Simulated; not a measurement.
# Bi6Se6Pd4, r2SCAN: a self-consistent calculation at fixed positions

Program: an electronic-structure code (development build), plane waves with its own PAW datasets. The cell is a known structure type with other elements put in, then strained and with its atoms displaced. It was generated, and needn't be a real material.

## Input

Lengths are in Å, energies in eV and positions fractional. Keys for the starting density, mixing and convergence are left out.

```yaml
crystal:
  lattice:
    - [0.007059, 4.213608, -0.054476]
    - [4.337483, 0.007059, 0.060753]
    - [1.856162, 2.393784, -21.797008]
  atoms:
    - { symbol: Bi, position: [0.057561, 0.042253, 0.887481] }
    - { symbol: Bi, position: [0.946651, 0.951954, 0.1195] }
    - { symbol: Bi, position: [0.202279, 0.206518, 0.586746] }
    - { symbol: Bi, position: [0.785177, 0.781492, 0.4183] }
    - { symbol: Bi, position: [0.367677, 0.405777, 0.236497] }
    - { symbol: Bi, position: [0.592919, 0.635439, 0.764157] }
    - { symbol: Se, position: [0.139712, 0.147701, 0.71109] }
    - { symbol: Se, position: [0.838881, 0.866942, 0.292455] }
    - { symbol: Se, position: [0.300261, 0.286587, 0.42314] }
    - { symbol: Se, position: [0.706953, 0.716732, 0.570446] }
    - { symbol: Se, position: [0.477166, 0.493422, 0.042194] }
    - { symbol: Se, position: [0.527946, 0.499734, 0.955883] }
    - { symbol: Pd, position: [0.567726, 0.090109, 0.829237] }
    - { symbol: Pd, position: [0.099181, 0.596456, 0.829209] }
    - { symbol: Pd, position: [0.426071, 0.907305, 0.170103] }
    - { symbol: Pd, position: [0.936511, 0.41027, 0.169291] }
kpoints:
  mp_grid: { grid: [4, 4, 1], shift: [0.0, 0.5, 0.0] }
magnetization:
  spin_polarized: false
scf:
  occupations: { method: gaussian, width: 0.2575 }
  lower_state_search: "off"
hamiltonian:
  pseudopotentials: { kind: paw }
  xc: r2scan
basis:
  ecutwfc: 500
```

## Result

- Free energy: -135272.8337 eV per cell, -8454.5521 eV per atom (its zero depends on the PAW datasets)
- Energy extrapolated to zero smearing: -135272.7319 eV per cell
- Valence electrons: 258
- k-points at the start of the run: 8
- Spin: not polarised

Electrons near each atom are the smooth valence density's integral over a sphere (radii in Å: Bi 1.40, Se 1.40, Pd 1.40). The spheres may overlap, only waves up to 11 Å⁻¹ are summed, and the values aren't ionic charges.

| Atom | Electrons |
|---|---|
| Bi 1 | 13.23 |
| Bi 2 | 13.40 |
| Bi 3 | 12.61 |
| Bi 4 | 12.60 |
| Bi 5 | 12.99 |
| Bi 6 | 13.07 |
| Se 7 | 14.95 |
| Se 8 | 14.92 |
| Se 9 | 14.93 |
| Se 10 | 14.92 |
| Se 11 | 15.67 |
| Se 12 | 15.67 |
| Pd 13 | 17.77 |
| Pd 14 | 17.79 |
| Pd 15 | 17.86 |
| Pd 16 | 17.85 |

Long-wave Fourier components of the smooth valence density, as its integral over the cell times exp(-iG·r), in electrons:

| h k l | d, Å | Re | Im |
|---|---|---|---|
| 0 0 1 | 21.788 | 27.5 | -0.27 |
| 0 0 2 | 10.894 | -30.1 | 0.96 |
| 0 0 3 | 7.263 | -52.1 | -0.31 |
| 0 0 4 | 5.447 | -19.4 | 1.29 |
| 0 0 5 | 4.358 | 41.1 | 4.41 |
| 0 1 0 | 4.327 | -5.43 | 2.07 |
| 0 1 1 | 4.303 | -6.35 | 1.14 |
| 1 0 1 | 4.204 | -2.43 | -4.28 |
| 0 1 -1 | 4.188 | -22.4 | -2.00 |
| 1 0 0 | 4.183 | -9.58 | -3.71 |
| 0 1 2 | 4.123 | -24.0 | -0.62 |
| 1 0 2 | 4.074 | -22.1 | 0.45 |
| 1 0 -1 | 4.018 | -23.8 | -1.32 |
| 0 1 -2 | 3.927 | -16.1 | -0.86 |

This state isn't known to be the ground state.
